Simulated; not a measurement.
# Cu2As2Mg2Be, r2SCAN: a self-consistent calculation at fixed positions

Program: an electronic-structure code (development build), plane waves with its own PAW datasets. The cell is a crystal's, with a point defect. It was generated, and needn't be a real material.

## Input

Lengths are in Å, energies in eV and positions fractional. Keys for the starting density, mixing and convergence are left out.

```yaml
crystal:
  lattice:
    - [3.939799, -0.043734, -0.049407]
    - [-0.043734, 4.152793, -0.067038]
    - [-0.077808, -0.105576, 6.518397]
  atoms:
    - { symbol: Cu, position: [0.001414, 0.994782, 0.996152] }
    - { symbol: Cu, position: [0.497929, 0.505491, 0.006408] }
    - { symbol: As, position: [0.518181, 0.009334, 0.668092] }
    - { symbol: As, position: [0.002626, 0.515744, 0.333364] }
    - { symbol: Mg, position: [0.499541, 0.987969, 0.244884] }
    - { symbol: Mg, position: [0.006923, 0.495202, 0.745045] }
    - { symbol: Be, position: [0.382286, 0.444931, 0.500699] }
kpoints:
  mp_grid: { grid: [5, 4, 3], shift: [0.5, 0.5, 0.5] }
magnetization:
  spin_polarized: false
scf:
  occupations: { method: fermi_dirac }
  lower_state_search: "off"
hamiltonian:
  pseudopotentials: { kind: paw }
  xc: r2scan
basis:
  ecutwfc: 500
```

## Result

- Free energy: -26935.9837 eV per cell, -3847.9977 eV per atom (its zero depends on the PAW datasets)
- Energy extrapolated to zero smearing: -26935.9396 eV per cell
- Valence electrons: 90
- k-points at the start of the run: 30
- Spin: not polarised

Electrons near each atom are the smooth valence density's integral over a sphere (radii in Å: Cu 1.40, As 1.40, Mg 1.40, Be 1.31). The spheres may overlap, only waves up to 11 Å⁻¹ are summed, and the values aren't ionic charges.

| Atom | Electrons |
|---|---|
| Cu 1 | 18.43 |
| Cu 2 | 18.44 |
| As 3 | 14.14 |
| As 4 | 14.32 |
| Mg 5 | 9.18 |
| Mg 6 | 9.26 |
| Be 7 | 2.62 |

Long-wave Fourier components of the smooth valence density, as its integral over the cell times exp(-iG·r), in electrons:

| h k l | d, Å | Re | Im |
|---|---|---|---|
| 0 0 1 | 6.514 | 20.6 | -0.21 |
| 0 1 0 | 4.150 | -0.98 | 1.58 |
| 1 0 0 | 3.938 | -0.58 | -0.34 |
| 0 1 -1 | 3.553 | -1.00 | -3.93 |
| 0 1 1 | 3.450 | 3.62 | 6.19 |
| 1 0 -1 | 3.408 | 0.85 | 2.66 |
| 1 0 1 | 3.333 | -1.02 | -3.13 |
| 0 0 2 | 3.257 | 5.52 | -1.31 |
| 1 -1 0 | 2.889 | -4.43 | 1.11 |
| 1 1 0 | 2.826 | -4.40 | 2.88 |
| 1 -1 1 | 2.645 | 35.0 | -0.27 |
| 1 -1 -1 | 2.637 | 37.1 | 0.30 |
| 1 1 -1 | 2.631 | 37.3 | -1.51 |
| 0 1 -2 | 2.604 | 0.70 | 14.3 |

This state isn't known to be the ground state.
